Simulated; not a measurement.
# Fe2Cl2O2, PBE +U: a self-consistent calculation at fixed positions

Program: an electronic-structure code (development build), plane waves with its own PAW datasets. The cell is a crystal's, with a point defect. It was generated, and needn't be a real material. It carries a charge of -1 e.

## Input

Lengths are in Å, energies in eV and positions fractional. Keys for the starting density, mixing and convergence are left out.

```yaml
crystal:
  lattice:
    - [3.775479, -0.014495, -0.000854]
    - [-0.030729, 7.981501, -0.007443]
    - [-0.000752, -0.003089, 3.336588]
  atoms:
    - { symbol: Fe, position: [0.977215, 0.090933, 0.493592], spin: 4.0 }
    - { symbol: Cl, position: [0.488618, 0.901578, 0.996247] }
    - { symbol: O, position: [0.992137, 0.918534, 0.005422] }
    - { symbol: O, position: [0.534019, 0.065521, 0.477288] }
    - { symbol: Cl, position: [0.013029, 0.309092, 0.022817] }
    - { symbol: Fe, position: [0.503394, 0.693896, 0.504514], spin: 4.0 }
kpoints:
  mp_grid: { grid: [5, 3, 5], shift: [0.5, 0.0, 0.5] }
magnetization:
  spin_polarized: true
scf:
  occupations: { method: fermi_dirac }
hamiltonian:
  pseudopotentials: { kind: paw }
  xc: pbe
  hubbard:
    projectors: all-electron-ortho-atomic
    sites: [{ species: Fe, l: d, u_eff: 3.93 }]
total_charge: -1
basis:
  ecutwfc: 420
```

## Result

- Free energy: -12237.2749 eV per cell, -2039.5458 eV per atom (its zero depends on the PAW datasets)
- Energy extrapolated to zero smearing: -12237.2462 eV per cell
- Valence electrons: 59
- k-points at the start of the run: 38
- Spin: collinear
- Total spin moment of the cell: about 6.6 μB

Electrons near each atom are the smooth valence density's integral over a sphere (radii in Å: Fe 1.40, Cl 1.28, O 0.95). The spheres may overlap, only waves up to 11 Å⁻¹ are summed, and the values aren't ionic charges. The spin moments are the program's own, from other spheres that don't overlap.

| Atom | Electrons | Spin moment, μB |
|---|---|---|
| Fe 1 | 16.35 | 2.70 |
| Cl 2 | 6.71 | -0.03 |
| O 3 | 5.69 | 0.03 |
| O 4 | 5.82 | 0.00 |
| Cl 5 | 6.33 | 0.05 |
| Fe 6 | 15.27 | 2.68 |

Long-wave Fourier components of the smooth valence density, as the integral over the cell of the density times exp(-iG·r), in electrons:

| h k l | d, Å | Re | Im |
|---|---|---|---|
| 0 1 0 | 7.981 | 20.6 | 4.21 |
| 0 2 0 | 3.991 | -0.69 | -11.9 |
| 1 0 0 | 3.775 | -0.08 | 2.73 |
| 1 -1 0 | 3.423 | 8.47 | 22.4 |
| 1 1 0 | 3.403 | 10.2 | -17.5 |
| 0 0 1 | 3.337 | -16.1 | -1.46 |
| 0 1 -1 | 3.080 | -3.10 | -1.05 |
| 0 1 1 | 3.076 | -5.70 | -2.98 |
| 1 -2 0 | 2.753 | 6.58 | -1.82 |
| 1 2 0 | 2.732 | 11.4 | 4.41 |
| 0 3 0 | 2.660 | 11.1 | -11.7 |
| 0 2 -1 | 2.562 | 2.15 | 27.1 |
| 0 2 1 | 2.557 | 1.58 | 26.0 |
| 1 0 -1 | 2.501 | 7.78 | -1.98 |

This state isn't known to be the ground state.
